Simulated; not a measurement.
# CsSrF3, PBE: a self-consistent calculation at fixed positions

Program: an electronic-structure code (development build), plane waves with its own PAW datasets. The cell is a known structure type with other elements put in, at an estimated volume. It was generated, and needn't be a real material.

## Input

Lengths are in Å, energies in eV and positions fractional. Keys for the starting density, mixing and convergence are left out.

```yaml
crystal:
  lattice:
    - [4.653887, 0.0, 0.0]
    - [0.0, 4.653887, 0.0]
    - [0.0, 0.0, 4.653887]
  atoms:
    - { symbol: Cs, position: [0.0, 0.0, 0.0] }
    - { symbol: Sr, position: [0.5, 0.5, 0.5] }
    - { symbol: F, position: [0.0, 0.5, 0.5] }
    - { symbol: F, position: [0.5, 0.0, 0.5] }
    - { symbol: F, position: [0.5, 0.5, 0.0] }
kpoints:
  mp_grid: { grid: [4, 4, 4], shift: [0.5, 0.5, 0.5] }
magnetization:
  spin_polarized: false
scf:
  occupations: { method: cold, width: 0.1174 }
  lower_state_search: "off"
hamiltonian:
  pseudopotentials: { kind: paw }
  xc: pbe
basis:
  ecutwfc: 420
```

## Result

- Free energy: -11648.6414 eV per cell, -2329.7283 eV per atom (its zero depends on the PAW datasets)
- Energy extrapolated to zero smearing: -11648.6414 eV per cell
- Valence electrons: 40
- k-points at the start of the run: 4
- Spin: not polarised

Electrons near each atom are the smooth valence density's integral over a sphere (radii in Å: Cs 1.40, Sr 1.40, F 0.96). The spheres may overlap, only waves up to 11 Å⁻¹ are summed, and the values aren't ionic charges.

| Atom | Electrons |
|---|---|
| Cs 1 | 6.69 |
| Sr 2 | 8.24 |
| F 3 | 6.72 |
| F 4 | 6.72 |
| F 5 | 6.72 |

Long-wave Fourier components of the smooth valence density, as its integral over the cell times exp(-iG·r), in electrons:

| h k l | d, Å | Re | Im |
|---|---|---|---|
| 0 0 1 | 4.654 | -7.91 | 0.00 |
| 0 1 0 | 4.654 | -7.91 | 0.00 |
| 1 0 0 | 4.654 | -7.91 | 0.00 |
| 0 1 1 | 3.291 | 2.95 | 0.00 |
| 0 1 -1 | 3.291 | 2.95 | 0.00 |
| 1 0 1 | 3.291 | 2.95 | 0.00 |
| 1 0 -1 | 3.291 | 2.95 | 0.00 |
| 1 1 0 | 3.291 | 2.95 | 0.00 |
| 1 -1 0 | 3.291 | 2.95 | 0.00 |
| 1 1 1 | 2.687 | 13.8 | 0.00 |
| 1 1 -1 | 2.687 | 13.8 | 0.00 |
| 1 -1 1 | 2.687 | 13.8 | 0.00 |
| 1 -1 -1 | 2.687 | 13.8 | 0.00 |
| 0 0 2 | 2.327 | 18.7 | 0.00 |

This state isn't known to be the ground state.
